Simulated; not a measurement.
# Cl4Cu4Rb4, PBE: a self-consistent calculation at fixed positions

Program: an electronic-structure code (development build), plane waves with its own PAW datasets. The cell is a known structure type with other elements put in, at an estimated volume. It was generated, and needn't be a real material.

## Input

Lengths are in Å, energies in eV and positions fractional. Keys for the starting density, mixing and convergence are left out.

```yaml
crystal:
  lattice:
    - [0.0, 0.0, 6.077151]
    - [5.291276, -5.291276, 3.038575]
    - [5.291276, 5.291276, -3.038575]
  atoms:
    - { symbol: Cl, position: [0.242, 0.7836, 0.7836] }
    - { symbol: Cl, position: [0.9744, 0.7836, 0.2164] }
    - { symbol: Cl, position: [0.242, 0.2164, 0.2164] }
    - { symbol: Cl, position: [0.5416, 0.2164, 0.7836] }
    - { symbol: Cu, position: [0.1048, 0.5, 0.2096] }
    - { symbol: Cu, position: [0.3952, 0.2096, 0.5] }
    - { symbol: Cu, position: [0.3952, 0.5, 0.7904] }
    - { symbol: Cu, position: [0.1048, 0.7904, 0.5] }
    - { symbol: Rb, position: [0.7554, 0.1851, 0.1851] }
    - { symbol: Rb, position: [0.0595, 0.1851, 0.8149] }
    - { symbol: Rb, position: [0.7554, 0.8149, 0.8149] }
    - { symbol: Rb, position: [0.4297, 0.8149, 0.1851] }
kpoints:
  mp_grid: { grid: [4, 3, 3], shift: [0.5, 0.0, 0.0] }
magnetization:
  spin_polarized: false
scf:
  occupations: { method: fermi_dirac }
  lower_state_search: "off"
hamiltonian:
  pseudopotentials: { kind: paw }
  xc: pbe
basis:
  ecutwfc: 420
```

## Result

- Free energy: -43889.8142 eV per cell, -3657.4845 eV per atom (its zero depends on the PAW datasets)
- Energy extrapolated to zero smearing: -43889.6895 eV per cell
- Valence electrons: 140
- k-points at the start of the run: 12
- Spin: not polarised

Electrons near each atom are the smooth valence density's integral over a sphere (radii in Å: Cl 1.28, Cu 1.40, Rb 1.40). The spheres may overlap, only waves up to 11 Å⁻¹ are summed, and the values aren't ionic charges.

| Atom | Electrons |
|---|---|
| Cl 1 | 6.46 |
| Cl 2 | 6.46 |
| Cl 3 | 6.46 |
| Cl 4 | 6.46 |
| Cu 5 | 18.66 |
| Cu 6 | 18.66 |
| Cu 7 | 18.66 |
| Cu 8 | 18.66 |
| Rb 9 | 7.51 |
| Rb 10 | 7.51 |
| Rb 11 | 7.51 |
| Rb 12 | 7.51 |

Long-wave Fourier components of the smooth valence density, as its integral over the cell times exp(-iG·r), in electrons:

| h k l | d, Å | Re | Im |
|---|---|---|---|
| 0 0 1 | 7.483 | -9.84 | 0.00 |
| 0 1 0 | 7.483 | -9.84 | 0.00 |
| 0 1 -1 | 5.291 | -12.3 | 0.00 |
| 0 1 1 | 5.291 | -12.3 | 0.00 |
| 1 0 0 | 5.270 | 1.33 | -42.9 |
| 1 1 -1 | 5.270 | 1.33 | -42.9 |
| 1 0 -1 | 5.270 | 1.33 | 42.9 |
| 1 1 0 | 5.270 | 1.33 | 42.9 |
| 0 0 2 | 3.741 | -26.3 | 0.00 |
| 0 2 0 | 3.741 | -26.3 | 0.00 |
| 1 1 -2 | 3.734 | -0.41 | -8.36 |
| 1 0 -2 | 3.734 | -0.41 | 8.36 |
| 1 2 -1 | 3.734 | -0.41 | -8.36 |
| 1 0 1 | 3.734 | -0.41 | -8.36 |

This state isn't known to be the ground state.
